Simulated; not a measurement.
# W2Cl8S2, PBE: a self-consistent calculation at fixed positions

Program: an electronic-structure code (development build), plane waves with its own PAW datasets. The cell is strained, with displaced atoms. It was generated, and needn't be a real material.

## Input

Lengths are in Å, energies in eV and positions fractional. Keys for the starting density, mixing and convergence are left out.

```yaml
crystal:
  lattice:
    - [8.565393, 0.031498, -0.046937]
    - [-2.261996, 5.531751, -0.044897]
    - [-1.807903, -0.212224, 6.5759]
  atoms:
    - { symbol: W, position: [0.786334, 0.12997, 0.282298] }
    - { symbol: W, position: [0.21487, 0.870225, 0.756485] }
    - { symbol: Cl, position: [0.533731, 0.147663, 0.243978] }
    - { symbol: Cl, position: [0.457973, 0.914893, 0.757725] }
    - { symbol: Cl, position: [0.107864, 0.14548, 0.349486] }
    - { symbol: Cl, position: [0.916229, 0.892323, 0.628789] }
    - { symbol: S, position: [0.670383, 0.32187, 0.951977] }
    - { symbol: S, position: [0.316506, 0.696091, 0.020966] }
    - { symbol: Cl, position: [0.725695, 0.444886, 0.472973] }
    - { symbol: Cl, position: [0.304117, 0.504033, 0.564507] }
    - { symbol: Cl, position: [0.864188, 0.723029, 0.157146] }
    - { symbol: Cl, position: [0.11486, 0.276248, 0.814597] }
kpoints:
  mp_grid: { grid: [3, 3, 3], shift: [0.5, 0.5, 0.5] }
magnetization:
  spin_polarized: false
scf:
  occupations: { method: methfessel_paxton, width: 0.2331 }
  lower_state_search: "off"
hamiltonian:
  pseudopotentials: { kind: paw }
  xc: pbe
basis:
  ecutwfc: 420
```

## Result

- Free energy: -31200.2775 eV per cell, -2600.0231 eV per atom (its zero depends on the PAW datasets)
- Energy extrapolated to zero smearing: -31200.2729 eV per cell
- Valence electrons: 96
- k-points at the start of the run: 14
- Spin: not polarised

Electrons near each atom are the smooth valence density's integral over a sphere (radii in Å: W 1.40, Cl 1.28, S 1.32). The spheres may overlap, only waves up to 11 Å⁻¹ are summed, and the values aren't ionic charges.

| Atom | Electrons |
|---|---|
| W 1 | 12.15 |
| W 2 | 12.68 |
| Cl 3 | 6.43 |
| Cl 4 | 6.63 |
| Cl 5 | 6.15 |
| Cl 6 | 6.22 |
| S 7 | 5.08 |
| S 8 | 5.36 |
| Cl 9 | 6.19 |
| Cl 10 | 6.14 |
| Cl 11 | 6.08 |
| Cl 12 | 6.13 |

Long-wave Fourier components of the smooth valence density, as the integral over the cell of the density times exp(-iG·r), in electrons:

| h k l | d, Å | Re | Im |
|---|---|---|---|
| 1 0 0 | 7.654 | 4.85 | -0.44 |
| 0 0 1 | 6.563 | -4.91 | 2.41 |
| 1 0 -1 | 5.804 | -32.5 | -2.34 |
| 1 -1 0 | 5.579 | -9.89 | -1.99 |
| 0 1 0 | 5.535 | 14.7 | -4.18 |
| 1 -1 -1 | 4.611 | -13.6 | -1.41 |
| 1 0 1 | 4.433 | 20.8 | -2.52 |
| 0 1 -1 | 4.321 | 16.4 | 4.25 |
| 0 1 1 | 4.147 | -15.2 | 4.45 |
| 1 -1 1 | 3.964 | -3.60 | -3.74 |
| 2 -1 0 | 3.899 | 24.3 | 1.23 |
| 1 1 0 | 3.855 | 15.8 | 0.15 |
| 2 0 0 | 3.827 | -17.4 | 1.27 |
| 2 -1 -1 | 3.777 | 6.44 | 3.44 |

This state isn't known to be the ground state.
